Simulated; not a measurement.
# Na2SnBr6, RPBE with spin-orbit coupling: a self-consistent calculation at fixed positions

Program: an electronic-structure code (development build), plane waves with its own PAW datasets. The cell is a known structure type with other elements put in, at an estimated volume. It was generated, and needn't be a real material.

## Input

Lengths are in Å, energies in eV and positions fractional. Keys for the starting density, mixing and convergence are left out.

```yaml
crystal:
  lattice:
    - [0.0, 5.069938, 5.069938]
    - [5.069938, 0.0, 5.069938]
    - [5.069938, 5.069938, 0.0]
  atoms:
    - { symbol: Na, position: [0.25, 0.25, 0.25] }
    - { symbol: Na, position: [0.75, 0.75, 0.75] }
    - { symbol: Sn, position: [0.0, 0.0, 0.0] }
    - { symbol: Br, position: [0.76, 0.24, 0.24] }
    - { symbol: Br, position: [0.24, 0.76, 0.24] }
    - { symbol: Br, position: [0.24, 0.76, 0.76] }
    - { symbol: Br, position: [0.76, 0.24, 0.76] }
    - { symbol: Br, position: [0.24, 0.24, 0.76] }
    - { symbol: Br, position: [0.76, 0.76, 0.24] }
kpoints:
  mp_grid: { grid: [3, 3, 3], shift: [0.0, 0.0, 0.0] }
magnetization:
  noncollinear: true
  spin_orbit: true
scf:
  occupations: { method: fermi_dirac, width: 0.0229 }
hamiltonian:
  pseudopotentials: { kind: paw_fr }
  xc: rpbe
basis:
  ecutwfc: 420
```

## Result

- Free energy: -25759.1757 eV per cell, -2862.1306 eV per atom (its zero depends on the PAW datasets)
- Energy extrapolated to zero smearing: -25759.1757 eV per cell
- Valence electrons: 74
- k-points at the start of the run: 4
- Spin: spinor wavefunctions, with every site's spin moment under 0.01 μB

Electrons near each atom are the smooth valence density's integral over a sphere (radii in Å: Na 1.40, Sn 1.40, Br 1.40). The spheres may overlap, only waves up to 11 Å⁻¹ are summed, and the values aren't ionic charges.

| Atom | Electrons |
|---|---|
| Na 1 | 8.05 |
| Na 2 | 8.05 |
| Sn 3 | 12.70 |
| Br 4 | 6.21 |
| Br 5 | 6.21 |
| Br 6 | 6.21 |
| Br 7 | 6.21 |
| Br 8 | 6.21 |
| Br 9 | 6.21 |

Long-wave Fourier components of the smooth valence density, as its integral over the cell times exp(-iG·r), in electrons:

| h k l | d, Å | Re | Im |
|---|---|---|---|
| 0 0 1 | 5.854 | 13.8 | 0.00 |
| 0 1 0 | 5.854 | 13.8 | 0.00 |
| 1 0 0 | 5.854 | 13.8 | 0.00 |
| 1 1 1 | 5.854 | 13.8 | 0.00 |
| 0 1 1 | 5.070 | 6.13 | 0.00 |
| 1 0 1 | 5.070 | 6.13 | 0.00 |
| 1 1 0 | 5.070 | 6.13 | 0.00 |
| 1 2 1 | 3.585 | 15.6 | 0.00 |
| 2 1 1 | 3.585 | 15.6 | 0.00 |
| 0 1 -1 | 3.585 | 15.6 | 0.00 |
| 1 0 -1 | 3.585 | 15.6 | 0.00 |
| 1 1 2 | 3.585 | 15.6 | 0.00 |
| 1 -1 0 | 3.585 | 15.6 | 0.00 |
| 0 1 2 | 3.057 | 7.84 | 0.00 |

This state isn't known to be the ground state.
